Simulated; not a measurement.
# Mn2Na2Sb2, PBE0: a self-consistent calculation at fixed positions

Program: an electronic-structure code (development build), plane waves with its own PAW datasets. The cell is a known structure type with other elements put in, at an estimated volume. It was generated, and needn't be a real material.

## Input

Lengths are in Å, energies in eV and positions fractional. Keys for the starting density, mixing and convergence are left out.

```yaml
crystal:
  lattice:
    - [4.55795455, 0.0, 0.0]
    - [0.0, 4.55795455, 0.0]
    - [0.0, 0.0, 7.48394022]
  atoms:
    - { symbol: Mn, position: [0.0, 0.0, 0.0], spin: 4.5 }
    - { symbol: Mn, position: [0.5, 0.5, 0.0], spin: -4.5 }
    - { symbol: Na, position: [0.5, 0.0, 0.63839], spin: 0.0 }
    - { symbol: Na, position: [0.0, 0.5, 0.36161], spin: 0.0 }
    - { symbol: Sb, position: [0.5, 0.0, 0.22429], spin: 0.0 }
    - { symbol: Sb, position: [0.0, 0.5, 0.77571], spin: 0.0 }
kpoints:
  mp_grid: { grid: [4, 4, 3], shift: [0, 0, 0] }
magnetization:
  spin_polarized: true
scf:
  occupations: { method: fermi_dirac }
hamiltonian:
  pseudopotentials: { kind: paw }
  xc: pbe0
basis:
  ecutwfc: 420
```

## Result

- Free energy: -23748.8612 eV per cell, -3958.1435 eV per atom (its zero depends on the PAW datasets)
- Energy extrapolated to zero smearing: -23748.8612 eV per cell
- Valence electrons: 78
- k-points at the start of the run: 12
- Spin: collinear
- Total spin moment of the cell: about 0.0 μB

Electrons near each atom are the smooth valence density's integral over a sphere (radii in Å: Mn 1.40, Na 1.40, Sb 1.40). The spheres may overlap, only waves up to 11 Å⁻¹ are summed, and the values aren't ionic charges. The spin moments are the program's own, from other spheres that don't overlap.

| Atom | Electrons | Spin moment, μB |
|---|---|---|
| Mn 1 | 13.90 | 4.44 |
| Mn 2 | 13.90 | -4.44 |
| Na 3 | 8.22 | 0.00 |
| Na 4 | 8.22 | 0.00 |
| Sb 5 | 13.25 | 0.00 |
| Sb 6 | 13.25 | 0.00 |

Long-wave Fourier components of the smooth valence density, as its integral over the cell times exp(-iG·r), in electrons:

| h k l | d, Å | Re | Im |
|---|---|---|---|
| 0 0 1 | 7.484 | 21.5 | 0.00 |
| 0 1 1 | 3.893 | 0.00 | -10.2 |
| 0 1 -1 | 3.893 | 0.00 | 10.2 |
| 1 0 1 | 3.893 | 0.00 | 10.2 |
| 1 0 -1 | 3.893 | 0.00 | -10.2 |
| 0 0 2 | 3.742 | 0.68 | 0.00 |
| 1 1 0 | 3.223 | -11.1 | 0.00 |
| 1 -1 0 | 3.223 | -11.1 | 0.00 |
| 1 1 1 | 2.960 | 26.1 | 0.00 |
| 1 1 -1 | 2.960 | 26.1 | 0.00 |
| 1 -1 1 | 2.960 | 26.1 | 0.00 |
| 1 -1 -1 | 2.960 | 26.1 | 0.00 |
| 0 1 2 | 2.892 | 0.00 | -18.4 |
| 0 1 -2 | 2.892 | 0.00 | 18.4 |

This state isn't known to be the ground state.
